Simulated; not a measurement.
# CaCuB2O6, a composed functional: a self-consistent calculation at fixed positions

Program: an electronic-structure code (development build), plane waves with its own PAW datasets. The cell is a known structure type with other elements put in, at an estimated volume. It was generated, and needn't be a real material.

## Input

Lengths are in Å, energies in eV and positions fractional. Keys for the starting density, mixing and convergence are left out.

```yaml
crystal:
  lattice:
    - [2.32756746, 4.0314626, 0.0]
    - [-2.32756746, 4.0314626, 0.0]
    - [-2.32756746, 1.34381787, 5.13617116]
  atoms:
    - { symbol: Ca, position: [0.0, 0.0, 0.0] }
    - { symbol: Cu, position: [0.5, 0.0, 0.5] }
    - { symbol: B, position: [0.2395, 0.521, 0.7185] }
    - { symbol: B, position: [0.7605, 0.479, 0.2815] }
    - { symbol: O, position: [0.508, 0.219, 0.7251] }
    - { symbol: O, position: [0.273, 0.7829, 0.7251] }
    - { symbol: O, position: [0.9441, 0.5479, 0.7251] }
    - { symbol: O, position: [0.492, 0.781, 0.2749] }
    - { symbol: O, position: [0.727, 0.2171, 0.2749] }
    - { symbol: O, position: [0.0559, 0.4521, 0.2749] }
kpoints:
  mp_grid: { grid: [5, 5, 4], shift: [0.0, 0.0, 0.0] }
magnetization:
  spin_polarized: false
scf:
  occupations: { method: tetrahedron }
  lower_state_search: "off"
hamiltonian:
  pseudopotentials: { kind: paw }
  xc: { exchange: slater, correlation: lyp }
basis:
  ecutwfc: 420
```

## Result

- Free energy: -11861.1243 eV per cell, -1186.1124 eV per atom (its zero depends on the PAW datasets)
- Valence electrons: 71
- k-points at the start of the run: 51
- Spin: not polarised

Electrons near each atom are the smooth valence density's integral over a sphere (radii in Å: Ca 1.40, Cu 1.40, B 1.15, O 0.95). The spheres may overlap, only waves up to 11 Å⁻¹ are summed, and the values aren't ionic charges.

| Atom | Electrons |
|---|---|
| Ca 1 | 8.78 |
| Cu 2 | 19.35 |
| B 3 | 6.13 |
| B 4 | 6.13 |
| O 5 | 5.83 |
| O 6 | 5.83 |
| O 7 | 5.83 |
| O 8 | 5.83 |
| O 9 | 5.83 |
| O 10 | 5.83 |

Long-wave Fourier components of the smooth valence density, as its integral over the cell times exp(-iG·r), in electrons:

| h k l | d, Å | Re | Im |
|---|---|---|---|
| 0 0 1 | 5.136 | -15.0 | 0.00 |
| 0 1 1 | 3.900 | -10.8 | 0.00 |
| 1 0 0 | 3.900 | -10.8 | 0.00 |
| 1 1 0 | 3.900 | -10.8 | 0.00 |
| 0 1 0 | 3.572 | 13.3 | 0.00 |
| 1 0 -1 | 3.572 | 13.3 | 0.00 |
| 1 1 1 | 3.572 | 13.3 | 0.00 |
| 0 1 2 | 2.785 | 26.4 | 0.00 |
| 1 0 1 | 2.785 | 26.4 | 0.00 |
| 1 1 -1 | 2.785 | 26.4 | 0.00 |
| 0 0 2 | 2.568 | -6.29 | 0.00 |
| 0 1 -1 | 2.448 | -4.85 | 0.00 |
| 1 0 -2 | 2.448 | -4.85 | 0.00 |
| 1 1 2 | 2.448 | -4.85 | 0.00 |

This state isn't known to be the ground state.
